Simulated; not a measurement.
# O6K2SbBi, PBE: a self-consistent calculation at fixed positions

Program: an electronic-structure code (development build), plane waves with its own PAW datasets. The cell is a known structure type with other elements put in, then strained and with its atoms displaced. It was generated, and needn't be a real material.

## Input

Lengths are in Å, energies in eV and positions fractional. Keys for the starting density, mixing and convergence are left out.

```yaml
crystal:
  lattice:
    - [6.043262, 0.030156, 0.020573]
    - [3.031521, 5.332759, 0.015452]
    - [3.030883, 1.786138, 4.940316]
  atoms:
    - { symbol: O, position: [0.239657, 0.288213, 0.732012] }
    - { symbol: O, position: [0.743853, 0.220544, 0.293487] }
    - { symbol: O, position: [0.32711, 0.728387, 0.225289] }
    - { symbol: O, position: [0.751885, 0.693584, 0.253348] }
    - { symbol: O, position: [0.274925, 0.772377, 0.681256] }
    - { symbol: O, position: [0.692269, 0.305341, 0.740339] }
    - { symbol: K, position: [0.234463, 0.231013, 0.25953] }
    - { symbol: K, position: [0.711343, 0.761975, 0.746465] }
    - { symbol: Sb, position: [0.501845, 0.492471, 0.51396] }
    - { symbol: Bi, position: [0.987189, 0.008464, 0.995755] }
kpoints:
  mp_grid: { grid: [4, 4, 4], shift: [0.0, 0.5, 0.0] }
magnetization:
  spin_polarized: false
scf:
  occupations: { method: fermi_dirac }
  lower_state_search: "off"
hamiltonian:
  pseudopotentials: { kind: paw }
  xc: pbe
basis:
  ecutwfc: 420
```

## Result

- Free energy: -25357.6491 eV per cell, -2535.7649 eV per atom (its zero depends on the PAW datasets)
- Energy extrapolated to zero smearing: -25357.5300 eV per cell
- Valence electrons: 84
- k-points at the start of the run: 32
- Spin: not polarised

Electrons near each atom are the smooth valence density's integral over a sphere (radii in Å: O 0.95, K 1.40, Sb 1.40, Bi 1.40). The spheres may overlap, only waves up to 11 Å⁻¹ are summed, and the values aren't ionic charges.

| Atom | Electrons |
|---|---|
| O 1 | 5.62 |
| O 2 | 5.58 |
| O 3 | 5.56 |
| O 4 | 5.62 |
| O 5 | 5.62 |
| O 6 | 5.76 |
| K 7 | 7.85 |
| K 8 | 7.86 |
| Sb 9 | 14.14 |
| Bi 10 | 12.55 |

Long-wave Fourier components of the smooth valence density, as its integral over the cell times exp(-iG·r), in electrons:

| h k l | d, Å | Re | Im |
|---|---|---|---|
| 0 1 0 | 5.003 | -3.16 | -1.00 |
| 1 1 1 | 4.971 | -4.80 | 1.02 |
| 1 0 0 | 4.932 | -6.65 | 1.20 |
| 0 0 1 | 4.928 | -5.00 | 1.08 |
| 0 1 1 | 4.318 | 18.3 | -0.75 |
| 1 1 0 | 4.282 | 18.7 | -4.79 |
| 1 0 1 | 4.282 | 19.2 | -1.43 |
| 1 2 1 | 3.067 | 18.8 | -1.61 |
| 1 -1 0 | 3.049 | 19.0 | 2.14 |
| 0 1 -1 | 3.034 | 17.3 | 2.35 |
| 1 1 2 | 3.032 | 18.2 | 1.10 |
| 2 1 1 | 3.022 | 18.5 | 3.28 |
| 1 0 -1 | 3.015 | 17.3 | 2.99 |
| 0 2 1 | 2.617 | -10.4 | -0.89 |

This state isn't known to be the ground state.
